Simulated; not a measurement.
# Cl2O8Cu4As2, PBE +U: a self-consistent calculation at fixed positions

Program: an electronic-structure code (development build), plane waves with its own PAW datasets. The cell is strained, with displaced atoms. It was generated, and needn't be a real material.

## Input

Lengths are in Å, energies in eV and positions fractional. Keys for the starting density, mixing and convergence are left out.

```yaml
crystal:
  lattice:
    - [6.812879, 0.026044, -0.120868]
    - [0.024954, 6.590027, 0.094318]
    - [-0.182056, 0.070178, 4.863882]
  atoms:
    - { symbol: Cl, position: [0.246653, 0.244412, 0.848918] }
    - { symbol: Cl, position: [0.760358, 0.746621, 0.17783] }
    - { symbol: O, position: [0.196527, 0.551662, 0.304583] }
    - { symbol: O, position: [0.7996, 0.046294, 0.683377] }
    - { symbol: O, position: [0.802678, 0.458005, 0.69422] }
    - { symbol: O, position: [0.19943, 0.949669, 0.298848] }
    - { symbol: Cu, position: [0.997372, 0.980796, 0.998684] }
    - { symbol: Cu, position: [0.998897, 0.513512, 0.013031] }
    - { symbol: O, position: [0.46413, 0.736907, 0.663491] }
    - { symbol: O, position: [0.539599, 0.264711, 0.32471] }
    - { symbol: O, position: [0.077233, 0.732736, 0.749259] }
    - { symbol: O, position: [0.935924, 0.229307, 0.240973] }
    - { symbol: Cu, position: [0.265499, 0.245089, 0.33971] }
    - { symbol: Cu, position: [0.71863, 0.739062, 0.632211] }
    - { symbol: As, position: [0.250402, 0.7592, 0.515608] }
    - { symbol: As, position: [0.748185, 0.258169, 0.494065] }
kpoints:
  mp_grid: { grid: [3, 3, 4], shift: [0.5, 0.5, 0.0] }
magnetization:
  spin_polarized: true
scf:
  occupations: { method: fermi_dirac }
hamiltonian:
  pseudopotentials: { kind: paw }
  xc: pbe
  hubbard:
    projectors: all-electron-ortho-atomic
    sites: [{ species: Cu, l: d, u_eff: 1.79 }]
basis:
  ecutwfc: 420
```

## Result

- Free energy: -42900.9983 eV per cell, -2681.3124 eV per atom (its zero depends on the PAW datasets)
- Energy extrapolated to zero smearing: -42900.9096 eV per cell
- Valence electrons: 168
- k-points at the start of the run: 19
- Spin: collinear
- Total spin moment of the cell: about 3.8 μB

Electrons near each atom are the smooth valence density's integral over a sphere (radii in Å: Cl 1.28, O 0.95, Cu 1.40, As 1.40). The spheres may overlap, only waves up to 11 Å⁻¹ are summed, and the values aren't ionic charges. The spin moments are the program's own, from other spheres that don't overlap.

| Atom | Electrons | Spin moment, μB |
|---|---|---|
| Cl 1 | 6.27 | 0.09 |
| Cl 2 | 6.33 | 0.09 |
| O 3 | 5.74 | 0.17 |
| O 4 | 5.80 | 0.12 |
| O 5 | 5.81 | 0.12 |
| O 6 | 5.86 | 0.11 |
| Cu 7 | 18.65 | 0.61 |
| Cu 8 | 18.73 | 0.61 |
| O 9 | 5.94 | 0.08 |
| O 10 | 5.86 | 0.08 |
| O 11 | 5.79 | 0.14 |
| O 12 | 5.64 | 0.22 |
| Cu 13 | 18.75 | 0.58 |
| Cu 14 | 19.14 | 0.56 |
| As 15 | 17.13 | 0.00 |
| As 16 | 16.72 | 0.00 |

Long-wave Fourier components of the smooth valence density, as its integral over the cell times exp(-iG·r), in electrons:

| h k l | d, Å | Re | Im |
|---|---|---|---|
| 1 0 0 | 6.803 | 37.0 | -0.14 |
| 0 1 0 | 6.588 | -1.49 | 4.04 |
| 0 0 1 | 4.858 | -18.1 | -3.17 |
| 1 1 0 | 4.754 | -5.23 | -0.48 |
| 1 -1 0 | 4.712 | 7.17 | -4.63 |
| 1 0 -1 | 4.061 | 65.1 | -0.36 |
| 0 1 1 | 3.965 | -31.1 | -1.04 |
| 0 1 -1 | 3.857 | 32.5 | 0.63 |
| 1 0 1 | 3.854 | 10.6 | -5.28 |
| 1 -1 -1 | 3.487 | 14.5 | -0.44 |
| 1 1 -1 | 3.428 | -15.8 | 3.03 |
| 2 0 0 | 3.402 | -28.3 | -2.81 |
| 1 1 1 | 3.368 | -4.77 | 9.01 |
| 0 2 0 | 3.294 | -31.7 | -2.58 |

This state isn't known to be the ground state.
